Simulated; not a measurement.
# Rh8Pr4, r2SCAN: a self-consistent calculation at fixed positions

Program: an electronic-structure code (development build), plane waves with its own PAW datasets. The cell matches entry 1538206 of the Crystallography Open Database, at 0.998 times its volume per atom.

## Input

Lengths are in Å, energies in eV and positions fractional. Keys for the starting density, mixing and convergence are left out.

```yaml
crystal:
  lattice:
    - [0.0, 3.78783323, 3.78783323]
    - [3.78783323, 0.0, 3.78783323]
    - [7.57566647, 7.57566647, 0.0]
  atoms:
    - { symbol: Rh, position: [0.625, 0.625, 0.3125] }
    - { symbol: Rh, position: [0.625, 0.625, 0.8125] }
    - { symbol: Rh, position: [0.125, 0.625, 0.3125] }
    - { symbol: Rh, position: [0.125, 0.625, 0.8125] }
    - { symbol: Rh, position: [0.625, 0.625, 0.0625] }
    - { symbol: Rh, position: [0.625, 0.625, 0.5625] }
    - { symbol: Rh, position: [0.625, 0.125, 0.3125] }
    - { symbol: Rh, position: [0.625, 0.125, 0.8125] }
    - { symbol: Pr, position: [0.0, 0.0, 0.0] }
    - { symbol: Pr, position: [0.0, 0.0, 0.5] }
    - { symbol: Pr, position: [0.25, 0.25, 0.125] }
    - { symbol: Pr, position: [0.25, 0.25, 0.625] }
kpoints:
  mp_grid: { grid: [4, 4, 2], shift: [0.0, 0.0, 0.5] }
magnetization:
  spin_polarized: true
scf:
  occupations: { method: fermi_dirac }
hamiltonian:
  pseudopotentials: { kind: paw }
  xc: r2scan
basis:
  ecutwfc: 500
```

## Result

- Free energy: -79125.9366 eV per cell, -6593.8280 eV per atom (its zero depends on the PAW datasets)
- Energy extrapolated to zero smearing: -79125.7877 eV per cell
- Valence electrons: 188
- k-points at the start of the run: 16 (the crystal's symmetry wasn't imposed)
- Spin: collinear
- Total spin moment of the cell: about 7.9 μB

Electrons near each atom are the smooth valence density's integral over a sphere (radii in Å: Rh 1.40, Pr 1.40). The spheres may overlap, only waves up to 11 Å⁻¹ are summed, and the values aren't ionic charges. The spin moments are the program's own, from other spheres that don't overlap.

| Atom | Electrons | Spin moment, μB |
|---|---|---|
| Rh 1 | 16.42 | -0.14 |
| Rh 2 | 16.42 | -0.14 |
| Rh 3 | 16.42 | -0.13 |
| Rh 4 | 16.42 | -0.13 |
| Rh 5 | 16.42 | -0.12 |
| Rh 6 | 16.42 | -0.12 |
| Rh 7 | 16.42 | -0.14 |
| Rh 8 | 16.42 | -0.14 |
| Pr 9 | 10.56 | 2.09 |
| Pr 10 | 10.56 | 2.09 |
| Pr 11 | 10.56 | 2.09 |
| Pr 12 | 10.56 | 2.09 |

Long-wave Fourier components of the smooth valence density, as its integral over the cell times exp(-iG·r), in electrons:

| h k l | d, Å | Re | Im |
|---|---|---|---|
| 0 0 2 | 4.374 | -21.6 | 21.6 |
| 1 1 2 | 4.374 | -21.5 | -21.5 |
| 0 1 0 | 4.374 | -21.5 | 21.5 |
| 1 0 0 | 4.374 | -21.5 | 21.5 |
| 1 1 4 | 2.678 | 18.5 | 0.02 |
| 0 1 -2 | 2.678 | 18.5 | 0.02 |
| 1 0 -2 | 2.678 | 18.5 | 0.00 |
| 1 2 2 | 2.678 | 18.6 | 0.02 |
| 1 -1 0 | 2.678 | 18.6 | -0.01 |
| 2 1 2 | 2.678 | 18.6 | 0.01 |
| 0 1 4 | 2.284 | 29.7 | 29.7 |
| 1 0 4 | 2.284 | 29.7 | 29.7 |
| 1 2 4 | 2.284 | 29.7 | -29.8 |
| 2 1 4 | 2.284 | 29.7 | -29.8 |

This state isn't known to be the ground state. An open f shell has many self-consistent states, and a run often ends in a higher one.
